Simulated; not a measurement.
# Y4F4S4, PBE: a self-consistent calculation at fixed positions

Program: an electronic-structure code (development build), plane waves with its own PAW datasets. The cell is strained, with displaced atoms. It was generated, and needn't be a real material.

## Input

Lengths are in Å, energies in eV and positions fractional. Keys for the starting density, mixing and convergence are left out.

```yaml
crystal:
  lattice:
    - [4.017243, -0.000884, 0.001774]
    - [-2.009387, 3.482369, 0.002211]
    - [0.007291, 0.014699, 16.521735]
  atoms:
    - { symbol: "Y", position: [0.015017, 0.965088, 0.00983] }
    - { symbol: "Y", position: [0.967553, 0.993092, 0.507166] }
    - { symbol: F, position: [0.044839, 0.996616, 0.252201] }
    - { symbol: F, position: [0.970554, 0.956455, 0.751709] }
    - { symbol: "Y", position: [0.323062, 0.629375, 0.241399] }
    - { symbol: "Y", position: [0.643446, 0.258787, 0.750303] }
    - { symbol: F, position: [0.348959, 0.663681, 0.753873] }
    - { symbol: F, position: [0.638316, 0.281883, 0.260081] }
    - { symbol: S, position: [0.344881, 0.649994, 0.084657] }
    - { symbol: S, position: [0.692738, 0.355835, 0.577781] }
    - { symbol: S, position: [0.381246, 0.688329, 0.417369] }
    - { symbol: S, position: [0.649207, 0.408571, 0.922467] }
kpoints:
  mp_grid: { grid: [5, 5, 1], shift: [0.0, 0.0, 0.0] }
magnetization:
  spin_polarized: false
scf:
  occupations: { method: fermi_dirac }
  lower_state_search: "off"
hamiltonian:
  pseudopotentials: { kind: paw }
  xc: pbe
basis:
  ecutwfc: 420
```

## Result

- Free energy: -22258.9500 eV per cell, -1854.9125 eV per atom (its zero depends on the PAW datasets)
- Energy extrapolated to zero smearing: -22258.9500 eV per cell
- Valence electrons: 96
- k-points at the start of the run: 13
- Spin: not polarised

Electrons near each atom are the smooth valence density's integral over a sphere (radii in Å: Y 1.40, F 0.96, S 1.32). The spheres may overlap, only waves up to 11 Å⁻¹ are summed, and the values aren't ionic charges.

| Atom | Electrons |
|---|---|
| Y 1 | 9.01 |
| Y 2 | 9.00 |
| F 3 | 6.76 |
| F 4 | 6.76 |
| Y 5 | 8.84 |
| Y 6 | 8.85 |
| F 7 | 6.78 |
| F 8 | 6.75 |
| S 9 | 5.57 |
| S 10 | 5.54 |
| S 11 | 5.41 |
| S 12 | 5.46 |

Long-wave Fourier components of the smooth valence density, as its integral over the cell times exp(-iG·r), in electrons:

| h k l | d, Å | Re | Im |
|---|---|---|---|
| 0 0 1 | 16.522 | 0.20 | -0.56 |
| 0 0 2 | 8.261 | -15.5 | -1.48 |
| 0 0 3 | 5.507 | -0.74 | -0.65 |
| 0 0 4 | 4.130 | 45.0 | -4.15 |
| 0 1 0 | 3.482 | 6.66 | 2.35 |
| 1 -1 0 | 3.480 | 6.77 | -0.66 |
| 1 0 0 | 3.479 | 2.20 | -0.05 |
| 0 1 1 | 3.408 | 1.35 | 3.08 |
| 0 1 -1 | 3.406 | -4.62 | 1.23 |
| 1 -1 -1 | 3.406 | -2.55 | -2.02 |
| 1 -1 1 | 3.406 | 5.64 | -2.99 |
| 1 0 1 | 3.406 | -8.82 | -3.22 |
| 1 0 -1 | 3.403 | 8.59 | -3.29 |
| 0 0 5 | 3.304 | 0.26 | 0.96 |

This state isn't known to be the ground state.
